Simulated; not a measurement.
# CrF6Ni, r2SCAN +U: a self-consistent calculation at fixed positions

Program: an electronic-structure code (development build), plane waves with its own PAW datasets. The cell is a known structure type with other elements put in, then strained and with its atoms displaced. It was generated, and needn't be a real material.

## Input

Lengths are in Å, energies in eV and positions fractional. Keys for the starting density, mixing and convergence are left out.

```yaml
crystal:
  lattice:
    - [4.889774, 0.012083, 0.006994]
    - [-2.434422, 4.298052, 0.014712]
    - [-0.000957, -2.851299, 4.224239]
  atoms:
    - { symbol: Cr, position: [0.001199, 0.014791, 0.993562], spin: 3.0 }
    - { symbol: F, position: [0.228084, 0.856539, 0.717727] }
    - { symbol: F, position: [0.856322, 0.115719, 0.769727] }
    - { symbol: F, position: [0.647277, 0.53209, 0.782934] }
    - { symbol: F, position: [0.726953, 0.080938, 0.231688] }
    - { symbol: F, position: [0.129466, 0.867493, 0.247021] }
    - { symbol: F, position: [0.375767, 0.490435, 0.235198] }
    - { symbol: Ni, position: [0.507266, 0.990825, 0.509832], spin: -2.0 }
kpoints:
  mp_grid: { grid: [5, 5, 4], shift: [0.5, 0.0, 0.0] }
magnetization:
  spin_polarized: true
scf:
  occupations: { method: fermi_dirac }
hamiltonian:
  pseudopotentials: { kind: paw }
  xc: r2scan
  hubbard:
    projectors: all-electron-ortho-atomic
    sites: [{ species: Cr, l: d, u_eff: 4.2 }]
basis:
  ecutwfc: 500
```

## Result

- Free energy: -14086.1149 eV per cell, -1760.7644 eV per atom (its zero depends on the PAW datasets)
- Energy extrapolated to zero smearing: -14086.0933 eV per cell
- Valence electrons: 74
- k-points at the start of the run: 51
- Spin: collinear
- Total spin moment of the cell: about 0.0 μB

Electrons near each atom are the smooth valence density's integral over a sphere (radii in Å: Cr 1.40, F 0.96, Ni 1.38). The spheres may overlap, only waves up to 11 Å⁻¹ are summed, and the values aren't ionic charges. The spin moments are the program's own, from other spheres that don't overlap.

| Atom | Electrons | Spin moment, μB |
|---|---|---|
| Cr 1 | 15.02 | 2.12 |
| F 2 | 6.81 | -0.12 |
| F 3 | 6.88 | -0.09 |
| F 4 | 6.79 | -0.07 |
| F 5 | 6.80 | -0.10 |
| F 6 | 6.75 | -0.12 |
| F 7 | 6.81 | -0.08 |
| Ni 8 | 18.47 | -2.10 |

Eigenvalues of the Hubbard occupation matrices (spin up; spin down):

- Cr 1 3d: 0.23 0.25 0.93 0.94 0.96; 0.08 0.08 0.09 0.20 0.21

Long-wave Fourier components of the smooth valence density, as the integral over the cell of the density times exp(-iG·r), in electrons:

| h k l | d, Å | Re | Im |
|---|---|---|---|
| 0 0 1 | 4.236 | -1.93 | 1.07 |
| 0 1 -1 | 4.066 | -4.78 | -3.67 |
| 1 0 0 | 4.048 | -4.24 | 1.52 |
| 1 -1 0 | 4.027 | -3.67 | 2.80 |
| 0 1 0 | 3.578 | 29.6 | 2.96 |
| 1 0 -1 | 3.528 | 29.3 | 0.80 |
| 1 -1 1 | 3.526 | 30.2 | 0.11 |
| 1 0 1 | 2.555 | 14.5 | 3.04 |
| 0 1 -2 | 2.546 | 13.9 | 0.92 |
| 1 -1 -1 | 2.545 | 17.7 | 1.54 |
| 1 1 -1 | 2.480 | 6.57 | -0.76 |
| 1 -2 1 | 2.469 | 7.97 | -0.38 |
| 2 -1 0 | 2.445 | 4.81 | -2.05 |
| 0 1 1 | 2.197 | -5.38 | -2.07 |

This state isn't known to be the ground state.
